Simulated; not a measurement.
# Sb8Cu8Mg8, r2SCAN: a self-consistent calculation at fixed positions

Program: an electronic-structure code (development build), plane waves with its own PAW datasets. The cell is a crystal's, with a point defect. It was generated, and needn't be a real material.

## Input

Lengths are in Å, energies in eV and positions fractional. Keys for the starting density, mixing and convergence are left out.

```yaml
crystal:
  lattice:
    - [-3.013724, 5.989533, 3.026289]
    - [5.995827, 0.008353, 6.00425]
    - [5.994165, 5.967884, 0.010016]
  atoms:
    - { symbol: Sb, position: [0.98565, 0.999009, 0.006201] }
    - { symbol: Sb, position: [0.00885, 0.983696, 0.535948] }
    - { symbol: Sb, position: [0.01008, 0.488971, 0.996764] }
    - { symbol: Sb, position: [0.008444, 0.494941, 0.524617] }
    - { symbol: Sb, position: [0.504044, 0.726232, 0.042889] }
    - { symbol: Sb, position: [0.505423, 0.78704, 0.47865] }
    - { symbol: Sb, position: [0.500191, 0.229791, 0.017294] }
    - { symbol: Cu, position: [0.495749, 0.259082, 0.480221] }
    - { symbol: Mg, position: [0.228274, 0.345596, 0.248321] }
    - { symbol: Mg, position: [0.231237, 0.359747, 0.769527] }
    - { symbol: Mg, position: [0.272942, 0.878404, 0.24849] }
    - { symbol: Mg, position: [0.264147, 0.920527, 0.738876] }
    - { symbol: Mg, position: [0.734219, 0.111489, 0.241569] }
    - { symbol: Mg, position: [0.712327, 0.089271, 0.781878] }
    - { symbol: Mg, position: [0.734061, 0.637525, 0.234514] }
    - { symbol: Mg, position: [0.760161, 0.630331, 0.7535] }
    - { symbol: Cu, position: [0.120334, 0.205713, 0.093849] }
    - { symbol: Cu, position: [0.110921, 0.176524, 0.61518] }
    - { symbol: Cu, position: [0.154209, 0.688889, 0.123056] }
    - { symbol: Cu, position: [0.114015, 0.706439, 0.635934] }
    - { symbol: Cu, position: [0.654251, 0.957435, 0.105619] }
    - { symbol: Cu, position: [0.62403, 0.938317, 0.622717] }
    - { symbol: Sb, position: [0.615604, 0.432608, 0.127671] }
    - { symbol: Cu, position: [0.611646, 0.425275, 0.628678] }
kpoints:
  mp_grid: { grid: [3, 3, 3], shift: [0.0, 0.5, 0.5] }
magnetization:
  spin_polarized: false
scf:
  occupations: { method: fermi_dirac }
  lower_state_search: "off"
hamiltonian:
  pseudopotentials: { kind: paw }
  xc: r2scan
basis:
  ecutwfc: 500
```

## Result

- Free energy: -120449.0805 eV per cell, -5018.7117 eV per atom (its zero depends on the PAW datasets)
- Energy extrapolated to zero smearing: -120448.9793 eV per cell
- Valence electrons: 352
- k-points at the start of the run: 14
- Spin: not polarised

Electrons near each atom are the smooth valence density's integral over a sphere (radii in Å: Sb 1.40, Cu 1.40, Mg 1.40). The spheres may overlap, only waves up to 11 Å⁻¹ are summed, and the values aren't ionic charges.

| Atom | Electrons |
|---|---|
| Sb 1 | 13.45 |
| Sb 2 | 13.52 |
| Sb 3 | 13.49 |
| Sb 4 | 13.26 |
| Sb 5 | 13.58 |
| Sb 6 | 13.37 |
| Sb 7 | 13.52 |
| Cu 8 | 18.59 |
| Mg 9 | 9.23 |
| Mg 10 | 9.18 |
| Mg 11 | 9.11 |
| Mg 12 | 9.16 |
| Mg 13 | 9.37 |
| Mg 14 | 9.21 |
| Mg 15 | 9.22 |
| Mg 16 | 9.19 |
| Cu 17 | 19.07 |
| Cu 18 | 19.08 |
| Cu 19 | 18.77 |
| Cu 20 | 19.09 |
| Cu 21 | 19.40 |
| Cu 22 | 18.84 |
| Sb 23 | 13.87 |
| Cu 24 | 18.59 |

Long-wave Fourier components of the smooth valence density, as the integral over the cell of the density times exp(-iG·r), in electrons:

| h k l | d, Å | Re | Im |
|---|---|---|---|
| 0 1 1 | 7.231 | 0.45 | 2.99 |
| 0 1 0 | 7.231 | 15.1 | -7.48 |
| 1 0 0 | 6.950 | -4.01 | -3.46 |
| 0 0 1 | 6.910 | -0.01 | 3.42 |
| 1 0 1 | 5.976 | 6.20 | 14.2 |
| 1 1 1 | 5.511 | -1.96 | -0.53 |
| 1 -1 0 | 5.498 | -0.39 | 4.57 |
| 1 1 0 | 4.634 | -9.89 | 12.7 |
| 1 -1 -1 | 4.626 | -12.6 | 17.2 |
| 1 0 -1 | 4.253 | 10.6 | -11.1 |
| 0 2 1 | 4.243 | -1.26 | -1.52 |
| 0 1 2 | 4.049 | 13.1 | -22.2 |
| 0 1 -1 | 4.048 | -1.67 | -0.15 |
| 1 1 2 | 4.043 | -1.94 | -3.23 |

This state isn't known to be the ground state.
